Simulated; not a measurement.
# Au2Cl6Cs2, a composed functional: a self-consistent calculation at fixed positions

Program: an electronic-structure code (development build), plane waves with its own PAW datasets. The cell is a known structure type with other elements put in, then strained and with its atoms displaced. It was generated, and needn't be a real material.

## Input

Lengths are in Å, energies in eV and positions fractional. Keys for the starting density, mixing and convergence are left out.

```yaml
crystal:
  lattice:
    - [0.044659, 7.623503, 0.004138]
    - [7.519516, 0.044659, -0.054583]
    - [3.82186, 3.831065, -5.592478]
  atoms:
    - { symbol: Au, position: [0.988216, 0.977005, 0.02522] }
    - { symbol: Au, position: [0.469276, 0.504229, 0.00658] }
    - { symbol: Cl, position: [0.214923, 0.249893, 0.987376] }
    - { symbol: Cl, position: [0.265267, 0.81147, 0.940868] }
    - { symbol: Cl, position: [0.800259, 0.824491, 0.968815] }
    - { symbol: Cl, position: [0.728086, 0.170845, 0.046385] }
    - { symbol: Cl, position: [0.722235, 0.710368, 0.560532] }
    - { symbol: Cl, position: [0.298034, 0.257443, 0.43476] }
    - { symbol: Cs, position: [0.738399, 0.268275, 0.508948] }
    - { symbol: Cs, position: [0.218705, 0.703341, 0.528998] }
kpoints:
  mp_grid: { grid: [2, 2, 2], shift: [0, 0, 0] }
magnetization:
  spin_polarized: false
scf:
  occupations: { method: fermi_dirac }
hamiltonian:
  pseudopotentials: { kind: paw }
  xc: { exchange: pbesol, correlation: pbesol, exx: { coeff: 0.32 } }
basis:
  ecutwfc: 420
```

## Result

The hybrid ran on the mesh above. Its free energy and density were then corrected to a 3×3×3 mesh, by adding the change that a PBEsol run showed between the two meshes.

- Free energy: -43780.8193 eV per cell, -4378.0819 eV per atom (its zero depends on the PAW datasets)
- Valence electrons: 98
- k-points at the start of the run: 8
- Spin: not polarised

Electrons near each atom are the smooth valence density's integral over a sphere (radii in Å: Au 1.40, Cl 1.28, Cs 1.40). The spheres may overlap, only waves up to 11 Å⁻¹ are summed, and the values aren't ionic charges.

| Atom | Electrons |
|---|---|
| Au 1 | 17.87 |
| Au 2 | 17.69 |
| Cl 3 | 6.18 |
| Cl 4 | 6.19 |
| Cl 5 | 6.32 |
| Cl 6 | 6.14 |
| Cl 7 | 6.19 |
| Cl 8 | 6.21 |
| Cs 9 | 6.67 |
| Cs 10 | 6.67 |

Long-wave Fourier components of the smooth valence density, as the integral over the cell of the density times exp(-iG·r), in electrons:

| h k l | d, Å | Re | Im |
|---|---|---|---|
| 1 0 0 | 6.293 | -0.13 | -1.91 |
| 1 0 1 | 6.286 | 3.21 | -3.45 |
| 0 1 1 | 6.273 | 2.24 | 0.39 |
| 0 1 0 | 6.190 | 3.09 | 1.97 |
| 0 0 1 | 5.567 | 31.4 | 0.12 |
| 1 1 1 | 5.385 | 32.3 | 5.06 |
| 1 -1 0 | 5.322 | 31.2 | 2.41 |
| 1 1 2 | 3.889 | 28.5 | 0.57 |
| 1 -1 -1 | 3.868 | 27.8 | 8.91 |
| 1 1 0 | 3.852 | 26.9 | 9.72 |
| 1 -1 1 | 3.826 | 28.4 | 2.89 |
| 2 0 1 | 3.812 | 27.3 | 3.74 |
| 0 2 1 | 3.759 | 28.7 | 4.43 |
| 0 1 2 | 3.347 | 3.26 | -0.16 |

This state isn't known to be the ground state.
